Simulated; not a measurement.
# I6ORb2, a composed functional: a self-consistent calculation at fixed positions

Program: an electronic-structure code (development build), plane waves with its own PAW datasets. The cell is a known structure type with other elements put in, then strained and with its atoms displaced. It was generated, and needn't be a real material.

## Input

Lengths are in Å, energies in eV and positions fractional. Keys for the starting density, mixing and convergence are left out.

```yaml
crystal:
  lattice:
    - [-0.227306, 5.876413, 5.616709]
    - [5.569598, -0.181865, 5.571268]
    - [5.506967, 5.768341, -0.119234]
  atoms:
    - { symbol: I, position: [0.762593, 0.227093, 0.250394] }
    - { symbol: I, position: [0.234527, 0.760136, 0.247069] }
    - { symbol: I, position: [0.245338, 0.786433, 0.738436] }
    - { symbol: I, position: [0.763038, 0.228094, 0.778049] }
    - { symbol: I, position: [0.251402, 0.248635, 0.755372] }
    - { symbol: I, position: [0.769023, 0.749951, 0.227485] }
    - { symbol: O, position: [0.999832, 0.012681, 0.983248] }
    - { symbol: Rb, position: [0.262738, 0.262977, 0.248582] }
    - { symbol: Rb, position: [0.742505, 0.74823, 0.772493] }
kpoints:
  mp_grid: { grid: [3, 3, 3], shift: [0.0, 0.5, 0.5] }
magnetization:
  spin_polarized: false
scf:
  occupations: { method: gaussian, width: 0.0351 }
  lower_state_search: "off"
hamiltonian:
  pseudopotentials: { kind: paw }
  xc: { exchange: pbe, correlation: lda }
basis:
  ecutwfc: 420
```

## Result

- Free energy: -52638.0851 eV per cell, -5848.6761 eV per atom (its zero depends on the PAW datasets)
- Energy extrapolated to zero smearing: -52638.0841 eV per cell
- Valence electrons: 126
- k-points at the start of the run: 14
- Spin: not polarised

Electrons near each atom are the smooth valence density's integral over a sphere (radii in Å: I 1.40, O 0.95, Rb 1.40). The spheres may overlap, only waves up to 11 Å⁻¹ are summed, and the values aren't ionic charges.

| Atom | Electrons |
|---|---|
| I 1 | 14.98 |
| I 2 | 15.02 |
| I 3 | 14.97 |
| I 4 | 14.98 |
| I 5 | 14.98 |
| I 6 | 14.99 |
| O 7 | 5.25 |
| Rb 8 | 7.44 |
| Rb 9 | 7.43 |

Long-wave Fourier components of the smooth valence density, as its integral over the cell times exp(-iG·r), in electrons:

| h k l | d, Å | Re | Im |
|---|---|---|---|
| 1 0 0 | 6.769 | 10.7 | -0.15 |
| 0 1 0 | 6.691 | 13.7 | -0.49 |
| 0 0 1 | 6.605 | 11.1 | 0.30 |
| 1 1 1 | 6.420 | 10.6 | -0.16 |
| 1 0 1 | 5.907 | 21.1 | 3.78 |
| 1 1 0 | 5.651 | 20.4 | 1.36 |
| 0 1 1 | 5.645 | 20.8 | 2.21 |
| 1 -1 0 | 4.188 | -7.94 | -0.82 |
| 0 1 -1 | 4.112 | -9.11 | -4.09 |
| 2 1 1 | 4.056 | -8.77 | -0.39 |
| 1 0 -1 | 4.054 | -8.69 | 6.61 |
| 1 1 2 | 3.982 | -8.77 | 2.48 |
| 1 2 1 | 3.936 | -8.01 | -0.07 |
| 1 -1 1 | 3.587 | 5.91 | 1.87 |

This state isn't known to be the ground state.
